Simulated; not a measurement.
# GaSb, PBE: a self-consistent calculation at fixed positions

Program: an electronic-structure code (development build), plane waves with its own PAW datasets. The cell is strained, with displaced atoms. It was generated, and needn't be a real material.

## Input

Lengths are in Å, energies in eV and positions fractional. Keys for the starting density, mixing and convergence are left out.

```yaml
crystal:
  lattice:
    - [0.085419, 3.121514, 3.07777]
    - [3.17712, 0.019991, 3.143198]
    - [3.142011, 3.151834, 0.0551]
  atoms:
    - { symbol: Ga, position: [0.941645, 0.058041, 0.951173] }
    - { symbol: Sb, position: [0.319095, 0.244183, 0.299798] }
kpoints:
  mp_grid: { grid: [5, 5, 5], shift: [0.0, 0.5, 0.5] }
magnetization:
  spin_polarized: false
scf:
  occupations: { method: fermi_dirac }
  lower_state_search: "off"
hamiltonian:
  pseudopotentials: { kind: paw }
  xc: pbe
basis:
  ecutwfc: 420
```

## Result

- Free energy: -10266.1396 eV per cell, -5133.0698 eV per atom (its zero depends on the PAW datasets)
- Energy extrapolated to zero smearing: -10266.1362 eV per cell
- Valence electrons: 28
- k-points at the start of the run: 63
- Spin: not polarised

Electrons near each atom are the smooth valence density's integral over a sphere (radii in Å: Ga 1.40, Sb 1.40). The spheres may overlap, only waves up to 11 Å⁻¹ are summed, and the values aren't ionic charges.

| Atom | Electrons |
|---|---|
| Ga 1 | 12.23 |
| Sb 2 | 13.33 |

Long-wave Fourier components of the smooth valence density, as its integral over the cell times exp(-iG·r), in electrons:

| h k l | d, Å | Re | Im |
|---|---|---|---|
| 1 1 1 | 3.651 | 16.1 | 10.8 |
| 0 1 0 | 3.620 | 9.62 | -13.7 |
| 0 0 1 | 3.565 | 6.30 | -6.73 |
| 1 0 0 | 3.519 | 4.93 | -5.66 |
| 1 0 1 | 3.126 | 0.48 | 12.0 |
| 0 1 1 | 3.115 | 0.39 | 1.96 |
| 1 1 0 | 3.081 | 0.80 | 3.54 |
| 1 2 1 | 2.234 | 12.8 | -4.57 |
| 1 1 2 | 2.225 | 9.61 | -1.28 |
| 0 1 -1 | 2.199 | 11.9 | -2.42 |
| 2 1 1 | 2.190 | 8.50 | -1.22 |
| 1 -1 0 | 2.189 | 11.3 | 2.03 |
| 1 0 -1 | 2.149 | 13.4 | -0.32 |
| 1 2 2 | 1.905 | 1.89 | -1.32 |

This state isn't known to be the ground state.
